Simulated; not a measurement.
# Tl2Ga2S4, a composed functional: a self-consistent calculation at fixed positions

Program: an electronic-structure code (development build), plane waves with its own PAW datasets. The cell is a known structure type with other elements put in, at an estimated volume. It was generated, and needn't be a real material.

## Input

Lengths are in Å, energies in eV and positions fractional. Keys for the starting density, mixing and convergence are left out.

```yaml
crystal:
  lattice:
    - [0.0, 0.0, 6.186139]
    - [3.881641, -3.881641, 3.09307]
    - [3.881641, 3.881641, -3.09307]
  atoms:
    - { symbol: Tl, position: [0.25, 0.0, 0.0] }
    - { symbol: Tl, position: [0.75, 0.0, 0.0] }
    - { symbol: Ga, position: [0.75, 0.5, 0.5] }
    - { symbol: Ga, position: [0.25, 0.5, 0.5] }
    - { symbol: S, position: [0.657, 0.5, 0.814] }
    - { symbol: S, position: [0.157, 0.186, 0.5] }
    - { symbol: S, position: [0.343, 0.5, 0.186] }
    - { symbol: S, position: [0.843, 0.814, 0.5] }
kpoints:
  mp_grid: { grid: [4, 4, 4], shift: [0.0, 0.5, 0.5] }
magnetization:
  spin_polarized: false
scf:
  occupations: { method: fermi_dirac }
  lower_state_search: "off"
hamiltonian:
  pseudopotentials: { kind: paw }
  xc: { exchange: r2scan, correlation: pbe }
basis:
  ecutwfc: 500
```

## Result

- Free energy: -34122.6352 eV per cell, -4265.3294 eV per atom (its zero depends on the PAW datasets)
- Energy extrapolated to zero smearing: -34122.6351 eV per cell
- Valence electrons: 76
- k-points at the start of the run: 11
- Spin: not polarised

Electrons near each atom are the smooth valence density's integral over a sphere (radii in Å: Tl 1.40, Ga 1.40, S 1.32). The spheres may overlap, only waves up to 11 Å⁻¹ are summed, and the values aren't ionic charges.

| Atom | Electrons |
|---|---|
| Tl 1 | 11.16 |
| Tl 2 | 11.16 |
| Ga 3 | 12.23 |
| Ga 4 | 12.23 |
| S 5 | 5.38 |
| S 6 | 5.38 |
| S 7 | 5.38 |
| S 8 | 5.38 |

Long-wave Fourier components of the smooth valence density, as the integral over the cell of the density times exp(-iG·r), in electrons:

| h k l | d, Å | Re | Im |
|---|---|---|---|
| 0 0 1 | 5.489 | -7.53 | 0.00 |
| 0 1 0 | 5.489 | -7.53 | 0.00 |
| 0 1 -1 | 3.882 | 31.8 | 0.00 |
| 0 1 1 | 3.882 | 31.8 | 0.00 |
| 2 1 -1 | 3.093 | -21.1 | 0.00 |
| 1 0 1 | 3.028 | -8.29 | 0.00 |
| 1 0 -2 | 3.028 | 8.29 | 0.00 |
| 1 1 1 | 3.028 | 8.29 | 0.00 |
| 1 1 -2 | 3.028 | -8.29 | 0.00 |
| 1 2 0 | 3.028 | -8.29 | 0.00 |
| 1 2 -1 | 3.028 | 8.29 | 0.00 |
| 1 -1 0 | 3.028 | 8.29 | 0.00 |
| 1 -1 -1 | 3.028 | -8.29 | 0.00 |
| 0 0 2 | 2.745 | 30.9 | 0.00 |

This state isn't known to be the ground state.
